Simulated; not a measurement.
# WBr6, PBE: a self-consistent calculation at fixed positions

Program: an electronic-structure code (development build), plane waves with its own PAW datasets. The cell is a known structure type with other elements put in, then strained and with its atoms displaced. It was generated, and needn't be a real material.

## Input

Lengths are in Å, energies in eV and positions fractional. Keys for the starting density, mixing and convergence are left out.

```yaml
crystal:
  lattice:
    - [3.422327, 5.528203, 0.198515]
    - [-3.073355, 5.326724, 0.027155]
    - [-3.03318, 1.827402, 6.078153]
  atoms:
    - { symbol: W, position: [0.002231, 0.986475, 0.998178] }
    - { symbol: Br, position: [0.384803, 0.795113, 0.231599] }
    - { symbol: Br, position: [0.839037, 0.134158, 0.24119] }
    - { symbol: Br, position: [0.072174, 0.534286, 0.20825] }
    - { symbol: Br, position: [0.652975, 0.160599, 0.75546] }
    - { symbol: Br, position: [0.200924, 0.844768, 0.770132] }
    - { symbol: Br, position: [0.920303, 0.406766, 0.784502] }
kpoints:
  mp_grid: { grid: [3, 4, 3], shift: [0.5, 0.5, 0.0] }
magnetization:
  spin_polarized: false
scf:
  occupations: { method: fermi_dirac, width: 0.0129 }
  lower_state_search: "off"
hamiltonian:
  pseudopotentials: { kind: paw }
  xc: pbe
basis:
  ecutwfc: 420
```

## Result

- Free energy: -27083.8107 eV per cell, -3869.1158 eV per atom (its zero depends on the PAW datasets)
- Energy extrapolated to zero smearing: -27083.8107 eV per cell
- Valence electrons: 56
- k-points at the start of the run: 18
- Spin: not polarised

Electrons near each atom are the smooth valence density's integral over a sphere (radii in Å: W 1.40, Br 1.40). The spheres may overlap, only waves up to 11 Å⁻¹ are summed, and the values aren't ionic charges.

| Atom | Electrons |
|---|---|
| W 1 | 13.24 |
| Br 2 | 6.17 |
| Br 3 | 6.24 |
| Br 4 | 6.24 |
| Br 5 | 6.25 |
| Br 6 | 6.31 |
| Br 7 | 6.49 |

Long-wave Fourier components of the smooth valence density, as its integral over the cell times exp(-iG·r), in electrons:

| h k l | d, Å | Re | Im |
|---|---|---|---|
| 0 0 1 | 6.117 | 16.2 | 0.12 |
| 1 0 0 | 5.561 | 18.0 | 0.30 |
| 0 1 1 | 5.162 | 14.5 | 2.95 |
| 1 1 0 | 5.143 | 18.6 | -1.10 |
| 1 1 1 | 4.744 | 10.4 | 1.39 |
| 1 0 -1 | 4.719 | 15.0 | -0.56 |
| 0 1 0 | 4.711 | 11.5 | 0.26 |
| 1 0 1 | 3.696 | 7.96 | -0.77 |
| 0 1 2 | 3.462 | 7.88 | 2.13 |
| 1 1 -1 | 3.437 | 7.72 | -0.86 |
| 2 1 0 | 3.240 | 1.61 | 0.49 |
| 1 -1 -1 | 3.240 | -2.36 | 1.15 |
| 1 1 2 | 3.093 | 3.99 | 2.47 |
| 1 2 1 | 3.075 | -0.17 | -0.72 |

This state isn't known to be the ground state.
